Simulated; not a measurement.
# Cr8Zr4, r2SCAN: a self-consistent calculation at fixed positions

Program: an electronic-structure code (development build), plane waves with its own PAW datasets. The cell is strained, with displaced atoms. It was generated, and needn't be a real material.

## Input

Lengths are in Å, energies in eV and positions fractional. Keys for the starting density, mixing and convergence are left out.

```yaml
crystal:
  lattice:
    - [2.517456, 4.378212, -0.008025]
    - [-2.51424, 4.376355, 0.001868]
    - [-0.016042, -0.005764, 8.196019]
  atoms:
    - { symbol: Cr, position: [0.799438, 0.826988, 0.256719] }
    - { symbol: Cr, position: [0.219483, 0.619757, 0.754347] }
    - { symbol: Cr, position: [0.352199, 0.844485, 0.236596] }
    - { symbol: Cr, position: [0.174459, 0.187984, 0.727397] }
    - { symbol: Cr, position: [0.858456, 0.336736, 0.244418] }
    - { symbol: Cr, position: [0.680305, 0.170856, 0.742383] }
    - { symbol: Zr, position: [0.32584, 0.300164, 0.033023] }
    - { symbol: Zr, position: [0.694469, 0.642413, 0.544648] }
    - { symbol: Zr, position: [0.32411, 0.312146, 0.455205] }
    - { symbol: Zr, position: [0.702613, 0.648707, 0.963004] }
    - { symbol: Cr, position: [0.048989, 0.937929, 0.99684] }
    - { symbol: Cr, position: [0.008392, 0.999044, 0.523296] }
kpoints:
  mp_grid: { grid: [4, 4, 3], shift: [0.0, 0.0, 0.5] }
magnetization:
  spin_polarized: false
scf:
  occupations: { method: gaussian, width: 0.0377 }
  lower_state_search: "off"
hamiltonian:
  pseudopotentials: { kind: paw }
  xc: r2scan
basis:
  ecutwfc: 500
```

## Result

- Free energy: -43836.5883 eV per cell, -3653.0490 eV per atom (its zero depends on the PAW datasets)
- Energy extrapolated to zero smearing: -43836.5846 eV per cell
- Valence electrons: 160
- k-points at the start of the run: 26
- Spin: not polarised

Electrons near each atom are the smooth valence density's integral over a sphere (radii in Å: Cr 1.40, Zr 1.40). The spheres may overlap, only waves up to 11 Å⁻¹ are summed, and the values aren't ionic charges.

| Atom | Electrons |
|---|---|
| Cr 1 | 13.85 |
| Cr 2 | 13.93 |
| Cr 3 | 13.87 |
| Cr 4 | 13.99 |
| Cr 5 | 13.74 |
| Cr 6 | 13.87 |
| Zr 7 | 10.27 |
| Zr 8 | 10.24 |
| Zr 9 | 10.26 |
| Zr 10 | 10.27 |
| Cr 11 | 13.72 |
| Cr 12 | 13.84 |

Long-wave Fourier components of the smooth valence density, as the integral over the cell of the density times exp(-iG·r), in electrons:

| h k l | d, Å | Re | Im |
|---|---|---|---|
| 0 0 1 | 8.196 | -0.66 | 2.36 |
| 1 1 0 | 4.377 | 7.11 | -4.46 |
| 1 0 0 | 4.364 | 15.8 | -3.57 |
| 0 1 0 | 4.361 | 13.2 | -1.03 |
| 0 0 2 | 4.098 | -16.3 | -7.76 |
| 1 1 -1 | 3.863 | 17.2 | -6.91 |
| 1 1 1 | 3.859 | -15.8 | 8.74 |
| 1 0 -1 | 3.858 | -14.8 | -3.84 |
| 0 1 1 | 3.854 | 13.8 | 2.70 |
| 0 1 -1 | 3.846 | -15.8 | 9.60 |
| 1 0 1 | 3.845 | 12.6 | -1.93 |
| 1 1 -2 | 2.994 | 7.08 | 4.24 |
| 1 0 -2 | 2.993 | 6.29 | -0.54 |
| 0 1 2 | 2.990 | -0.54 | -0.23 |

This state isn't known to be the ground state. Spin polarisation was switched off, and a magnetic state may lie much lower.
